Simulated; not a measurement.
# La2Cu2Ga5, r2SCAN with spin-orbit coupling: a self-consistent calculation at fixed positions

Program: an electronic-structure code (development build), plane waves with its own PAW datasets. The cell is a crystal's, with a point defect. It was generated, and needn't be a real material.

## Input

Lengths are in Å, energies in eV and positions fractional. Keys for the starting density, mixing and convergence are left out.

```yaml
crystal:
  lattice:
    - [-2.164305, 2.146503, 5.104786]
    - [4.201547, -0.017637, -0.044864]
    - [2.129032, 6.293452, -5.059366]
  atoms:
    - { symbol: La, position: [0.19223, 0.123284, 0.903739] }
    - { symbol: La, position: [0.705541, 0.134947, 0.43595] }
    - { symbol: Cu, position: [0.253938, 0.519444, 0.227354] }
    - { symbol: Cu, position: [0.803774, 0.54808, 0.740043] }
    - { symbol: Ga, position: [0.81929, 0.36337, 0.060746] }
    - { symbol: Ga, position: [0.056665, 0.905472, 0.292464] }
    - { symbol: Ga, position: [0.581881, 0.863017, 0.827582] }
    - { symbol: Ga, position: [0.13079, 0.752715, 0.631279] }
    - { symbol: Ga, position: [0.646349, 0.795208, 0.119304] }
kpoints:
  mp_grid: { grid: [4, 5, 3], shift: [0.5, 0.0, 0.0] }
magnetization:
  noncollinear: true
  spin_orbit: true
scf:
  occupations: { method: fermi_dirac }
hamiltonian:
  pseudopotentials: { kind: paw_fr }
  xc: r2scan
basis:
  ecutwfc: 500
```

## Result

- Free energy: -44702.1534 eV per cell, -4966.9059 eV per atom (its zero depends on the PAW datasets)
- Energy extrapolated to zero smearing: -44702.0897 eV per cell
- Valence electrons: 125
- k-points at the start of the run: 30
- Spin: spinor wavefunctions, with every site's spin moment under 0.01 μB

Electrons near each atom are the smooth valence density's integral over a sphere (radii in Å: La 1.40, Cu 1.40, Ga 1.40). The spheres may overlap, only waves up to 11 Å⁻¹ are summed, and the values aren't ionic charges.

| Atom | Electrons |
|---|---|
| La 1 | 8.24 |
| La 2 | 8.16 |
| Cu 3 | 18.64 |
| Cu 4 | 18.80 |
| Ga 5 | 12.42 |
| Ga 6 | 12.30 |
| Ga 7 | 12.29 |
| Ga 8 | 12.32 |
| Ga 9 | 12.68 |

Long-wave Fourier components of the smooth valence density, as its integral over the cell times exp(-iG·r), in electrons:

| h k l | d, Å | Re | Im |
|---|---|---|---|
| 0 0 1 | 7.762 | 15.0 | -3.08 |
| 1 0 0 | 5.304 | 12.4 | 11.8 |
| 1 0 -1 | 5.070 | 9.63 | 11.5 |
| 1 0 1 | 3.911 | -28.6 | 8.56 |
| 1 -1 -1 | 3.911 | -20.5 | 21.8 |
| 0 0 2 | 3.881 | -32.8 | -11.0 |
| 0 1 0 | 3.852 | -11.9 | 24.5 |
| 1 -1 0 | 3.725 | -9.17 | 0.07 |
| 0 1 1 | 3.676 | -11.9 | -4.46 |
| 1 0 -2 | 3.640 | -9.25 | 15.9 |
| 1 -1 -2 | 3.298 | -7.10 | -8.40 |
| 0 1 -1 | 3.261 | 2.51 | -3.57 |
| 1 -1 1 | 2.989 | 28.0 | 5.93 |
| 0 1 2 | 2.965 | 26.6 | -1.94 |

This state isn't known to be the ground state.
